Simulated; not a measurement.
# N2Zn2Li2, PBE: a self-consistent calculation at fixed positions

Program: an electronic-structure code (development build), plane waves with its own PAW datasets. The cell is strained, with displaced atoms. It was generated, and needn't be a real material.

## Input

Lengths are in Å, energies in eV and positions fractional. Keys for the starting density, mixing and convergence are left out.

```yaml
crystal:
  lattice:
    - [-2.296072, 4.620068, 2.310597]
    - [2.359729, 0.014476, 2.345303]
    - [2.386948, 2.361843, -0.012743]
  atoms:
    - { symbol: "N", position: [0.018089, 0.96444, 0.957279] }
    - { symbol: "N", position: [0.517699, 0.570463, 0.001238] }
    - { symbol: Zn, position: [0.395418, 0.216879, 0.685384] }
    - { symbol: Zn, position: [0.833341, 0.685101, 0.766304] }
    - { symbol: Li, position: [0.107682, 0.403252, 0.202443] }
    - { symbol: Li, position: [0.600253, 0.907079, 0.220089] }
kpoints:
  mp_grid: { grid: [4, 6, 7], shift: [0.0, 0.5, 0.0] }
magnetization:
  spin_polarized: false
scf:
  occupations: { method: fermi_dirac }
  lower_state_search: "off"
hamiltonian:
  pseudopotentials: { kind: paw }
  xc: pbe
basis:
  ecutwfc: 420
```

## Result

- Free energy: -7814.3875 eV per cell, -1302.3979 eV per atom (its zero depends on the PAW datasets)
- Energy extrapolated to zero smearing: -7814.3875 eV per cell
- Valence electrons: 40
- k-points at the start of the run: 84
- Spin: not polarised

Electrons near each atom are the smooth valence density's integral over a sphere (radii in Å: N 1.02, Zn 1.40, Li 1.40). The spheres may overlap, only waves up to 11 Å⁻¹ are summed, and the values aren't ionic charges.

| Atom | Electrons |
|---|---|
| N 1 | 4.95 |
| N 2 | 5.22 |
| Zn 3 | 12.11 |
| Zn 4 | 12.67 |
| Li 5 | 4.26 |
| Li 6 | 4.74 |

Long-wave Fourier components of the smooth valence density, as the integral over the cell of the density times exp(-iG·r), in electrons:

| h k l | d, Å | Re | Im |
|---|---|---|---|
| 1 0 0 | 5.341 | -3.04 | 2.56 |
| 0 1 1 | 2.856 | -1.31 | 5.17 |
| 1 0 1 | 2.845 | 0.60 | 1.67 |
| 0 1 0 | 2.831 | -1.32 | 1.65 |
| 0 0 1 | 2.739 | 4.93 | 12.6 |
| 1 1 1 | 2.719 | 0.97 | -12.4 |
| 1 -1 0 | 2.697 | 13.0 | -10.1 |
| 2 0 0 | 2.671 | 5.20 | 9.56 |
| 1 -1 -1 | 2.357 | -11.1 | -6.09 |
| 1 1 0 | 2.343 | -11.0 | 4.59 |
| 2 0 1 | 2.332 | -11.3 | -6.15 |
| 1 0 -1 | 2.166 | 4.47 | 3.03 |
| 2 1 1 | 2.142 | 3.01 | 3.94 |
| 2 -1 0 | 2.131 | 0.55 | 2.24 |

This state isn't known to be the ground state.
